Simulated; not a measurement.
# Ce2Rb2Te4, PBE: a self-consistent calculation at fixed positions

Program: an electronic-structure code (development build), plane waves with its own PAW datasets. The cell is strained, with displaced atoms. It was generated, and needn't be a real material.

## Input

Lengths are in Å, energies in eV and positions fractional. Keys for the starting density, mixing and convergence are left out.

```yaml
crystal:
  lattice:
    - [6.872278, 3.990023, -0.000839]
    - [-2.276358, 3.965079, 0.017669]
    - [-2.30036, 1.344876, 8.363819]
  atoms:
    - { symbol: Ce, position: [0.027072, 0.993805, 0.031833] }
    - { symbol: Ce, position: [0.488869, 0.48182, 0.028883] }
    - { symbol: Rb, position: [0.243882, 0.284318, 0.521502] }
    - { symbol: Rb, position: [0.744934, 0.791842, 0.497814] }
    - { symbol: Te, position: [0.152132, 0.551708, 0.774111] }
    - { symbol: Te, position: [0.603104, 0.130308, 0.82766] }
    - { symbol: Te, position: [0.366791, 0.87128, 0.175059] }
    - { symbol: Te, position: [0.885422, 0.390378, 0.219497] }
kpoints:
  mp_grid: { grid: [3, 4, 2], shift: [0.0, 0.0, 0.5] }
magnetization:
  spin_polarized: false
scf:
  occupations: { method: fermi_dirac }
  lower_state_search: "off"
hamiltonian:
  pseudopotentials: { kind: paw }
  xc: pbe
basis:
  ecutwfc: 420
```

## Result

- Free energy: -47614.2207 eV per cell, -5951.7776 eV per atom (its zero depends on the PAW datasets)
- Energy extrapolated to zero smearing: -47613.9095 eV per cell
- Valence electrons: 106
- k-points at the start of the run: 12
- Spin: not polarised

Electrons near each atom are the smooth valence density's integral over a sphere (radii in Å: Ce 1.40, Rb 1.40, Te 1.40). The spheres may overlap, only waves up to 11 Å⁻¹ are summed, and the values aren't ionic charges.

| Atom | Electrons |
|---|---|
| Ce 1 | 9.34 |
| Ce 2 | 9.45 |
| Rb 3 | 7.51 |
| Rb 4 | 7.46 |
| Te 5 | 14.21 |
| Te 6 | 14.21 |
| Te 7 | 14.43 |
| Te 8 | 14.24 |

Long-wave Fourier components of the smooth valence density, as its integral over the cell times exp(-iG·r), in electrons:

| h k l | d, Å | Re | Im |
|---|---|---|---|
| 0 0 1 | 8.355 | 23.4 | -2.88 |
| 1 0 0 | 7.848 | -2.07 | -6.81 |
| 1 0 -1 | 6.228 | -10.8 | 1.07 |
| 1 0 1 | 5.319 | -2.12 | -6.56 |
| 0 1 1 | 4.418 | 9.02 | -4.30 |
| 0 1 0 | 4.401 | -4.01 | -4.62 |
| 0 0 2 | 4.177 | -12.1 | -7.29 |
| 1 0 -2 | 3.954 | 4.44 | 4.66 |
| 2 0 0 | 3.924 | 1.22 | -1.14 |
| 1 1 0 | 3.918 | -3.38 | 2.21 |
| 1 -1 -1 | 3.910 | -5.94 | -5.18 |
| 1 1 1 | 3.793 | -20.0 | -8.38 |
| 2 0 -1 | 3.788 | -17.7 | 4.43 |
| 1 -1 0 | 3.764 | -20.0 | 5.37 |

This state isn't known to be the ground state.
